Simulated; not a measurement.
# SiOs3Sm2, r2SCAN: a self-consistent calculation at fixed positions

Program: an electronic-structure code (development build), plane waves with its own PAW datasets. The system is an isolated atom, molecule or cluster in a periodic box.

## Input

Lengths are in Å, energies in eV and positions fractional. Keys for the starting density, mixing and convergence are left out.

```yaml
crystal:
  lattice:
    - [15.947155, 0.0, 0.0]
    - [0.0, 15.947155, 0.0]
    - [0.0, 0.0, 15.947155]
  atoms:
    - { symbol: Si, position: [0.5, 0.5, 0.5] }
    - { symbol: Os, position: [0.374982852, 0.5, 0.423203752], spin: 2 }
    - { symbol: Sm, position: [0.374982852, 0.625017148, 0.57203369], spin: 5 }
    - { symbol: Os, position: [0.625017148, 0.5, 0.423203752], spin: 2 }
    - { symbol: Os, position: [0.5, 0.625017148, 0.423203752], spin: 2 }
    - { symbol: Sm, position: [0.625017148, 0.625017148, 0.57203369], spin: 5 }
kpoints:
  mp_grid: { grid: [1, 1, 1], shift: [0.0, 0.0, 0.0] }
magnetization:
  spin_polarized: true
scf:
  occupations: { method: gaussian, width: 0.1441 }
hamiltonian:
  pseudopotentials: { kind: paw }
  xc: r2scan
basis:
  ecutwfc: 500
```

## Result

- Free energy: -51332.6982 eV per cell, -8555.4497 eV per atom (its zero depends on the PAW datasets)
- Energy extrapolated to zero smearing: -51332.6586 eV per cell
- Valence electrons: 84
- k-points at the start of the run: 1
- Spin: collinear
- Total spin moment of the cell: about 19.5 μB

Electrons near each atom are the smooth valence density's integral over a sphere (radii in Å: Si 1.40, Os 1.40, Sm 1.40). The spheres may overlap, only waves up to 11 Å⁻¹ are summed, and the values aren't ionic charges. The spin moments are the program's own, from other spheres that don't overlap.

| Atom | Electrons | Spin moment, μB |
|---|---|---|
| Si 1 | 3.78 | -0.09 |
| Os 2 | 14.52 | 1.62 |
| Sm 3 | 13.76 | 5.85 |
| Os 4 | 14.52 | 1.62 |
| Os 5 | 14.64 | 1.21 |
| Sm 6 | 13.76 | 5.85 |

Long-wave Fourier components of the smooth valence density, as its integral over the cell times exp(-iG·r), in electrons:

| h k l | d, Å | Re | Im |
|---|---|---|---|
| 0 0 1 | 15.947 | -73.4 | -8.74 |
| 0 1 0 | 15.947 | -68.3 | 32.7 |
| 1 0 0 | 15.947 | -63.9 | 0.00 |
| 0 1 1 | 11.276 | 55.8 | -18.3 |
| 0 1 -1 | 11.276 | 63.8 | -38.8 |
| 1 0 1 | 11.276 | 55.8 | 7.99 |
| 1 0 -1 | 11.276 | 55.8 | -7.99 |
| 1 1 0 | 11.276 | 51.5 | -25.9 |
| 1 -1 0 | 11.276 | 51.5 | 25.9 |
| 1 1 1 | 9.207 | -43.7 | 14.2 |
| 1 1 -1 | 9.207 | -46.5 | 31.0 |
| 1 -1 1 | 9.207 | -46.5 | -31.0 |
| 1 -1 -1 | 9.207 | -43.7 | -14.2 |
| 0 0 2 | 7.974 | 46.4 | 14.2 |

This state isn't known to be the ground state.
